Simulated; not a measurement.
# BaAs2Ni2S8, r2SCAN: a self-consistent calculation at fixed positions

Program: an electronic-structure code (development build), plane waves with its own PAW datasets. The cell is a known structure type with other elements put in, then strained and with its atoms displaced. It was generated, and needn't be a real material.

## Input

Lengths are in Å, energies in eV and positions fractional. Keys for the starting density, mixing and convergence are left out.

```yaml
crystal:
  lattice:
    - [5.705502, 0.06264, -0.054068]
    - [-2.798503, 4.988953, 0.0224]
    - [-2.920718, 1.633589, 8.974379]
  atoms:
    - { symbol: Ba, position: [0.97612, 0.99102, 0.988242] }
    - { symbol: As, position: [0.37133, 0.541356, 0.267055] }
    - { symbol: As, position: [0.585445, 0.424094, 0.709932] }
    - { symbol: Ni, position: [0.134665, 0.775628, 0.504278] }
    - { symbol: Ni, position: [0.757457, 0.182278, 0.484369] }
    - { symbol: S, position: [0.346041, 0.641332, 0.073968] }
    - { symbol: S, position: [0.639548, 0.34326, 0.927512] }
    - { symbol: S, position: [0.430384, 0.226188, 0.328305] }
    - { symbol: S, position: [0.771188, 0.91919, 0.335785] }
    - { symbol: S, position: [0.101995, 0.571839, 0.336353] }
    - { symbol: S, position: [0.549025, 0.782679, 0.65965] }
    - { symbol: S, position: [0.219441, 0.176469, 0.645204] }
    - { symbol: S, position: [0.852386, 0.41548, 0.664867] }
kpoints:
  mp_grid: { grid: [4, 4, 2], shift: [0.0, 0.5, 0.5] }
magnetization:
  spin_polarized: false
scf:
  occupations: { method: fermi_dirac }
  lower_state_search: "off"
hamiltonian:
  pseudopotentials: { kind: paw }
  xc: r2scan
basis:
  ecutwfc: 500
```

## Result

- Free energy: -34626.5373 eV per cell, -2663.5798 eV per atom (its zero depends on the PAW datasets)
- Energy extrapolated to zero smearing: -34626.3985 eV per cell
- Valence electrons: 124
- k-points at the start of the run: 16
- Spin: not polarised

Electrons near each atom are the smooth valence density's integral over a sphere (radii in Å: Ba 1.40, As 1.40, Ni 1.38, S 1.32). The spheres may overlap, only waves up to 11 Å⁻¹ are summed, and the values aren't ionic charges.

| Atom | Electrons |
|---|---|
| Ba 1 | 7.28 |
| As 2 | 16.09 |
| As 3 | 16.36 |
| Ni 4 | 17.58 |
| Ni 5 | 17.88 |
| S 6 | 6.27 |
| S 7 | 5.70 |
| S 8 | 6.03 |
| S 9 | 5.31 |
| S 10 | 5.81 |
| S 11 | 5.60 |
| S 12 | 5.78 |
| S 13 | 6.44 |

Long-wave Fourier components of the smooth valence density, as its integral over the cell times exp(-iG·r), in electrons:

| h k l | d, Å | Re | Im |
|---|---|---|---|
| 0 0 1 | 8.948 | -38.5 | -1.57 |
| 0 1 0 | 4.935 | -13.5 | -3.44 |
| 1 0 0 | 4.906 | -7.90 | 2.41 |
| 1 -1 -1 | 4.847 | 0.66 | 3.54 |
| 1 0 -1 | 4.718 | 10.8 | -1.73 |
| 0 1 1 | 4.699 | 7.21 | 0.95 |
| 1 -1 0 | 4.591 | -7.99 | -2.62 |
| 0 0 2 | 4.474 | 8.19 | -0.89 |
| 0 1 -1 | 4.022 | -13.9 | 0.93 |
| 1 -1 -2 | 3.994 | -27.0 | -1.84 |
| 1 0 1 | 3.979 | -22.1 | -5.30 |
| 1 0 -2 | 3.694 | 32.3 | 2.29 |
| 0 1 2 | 3.664 | 33.3 | 9.04 |
| 1 -1 1 | 3.597 | 44.0 | 7.83 |

This state isn't known to be the ground state.
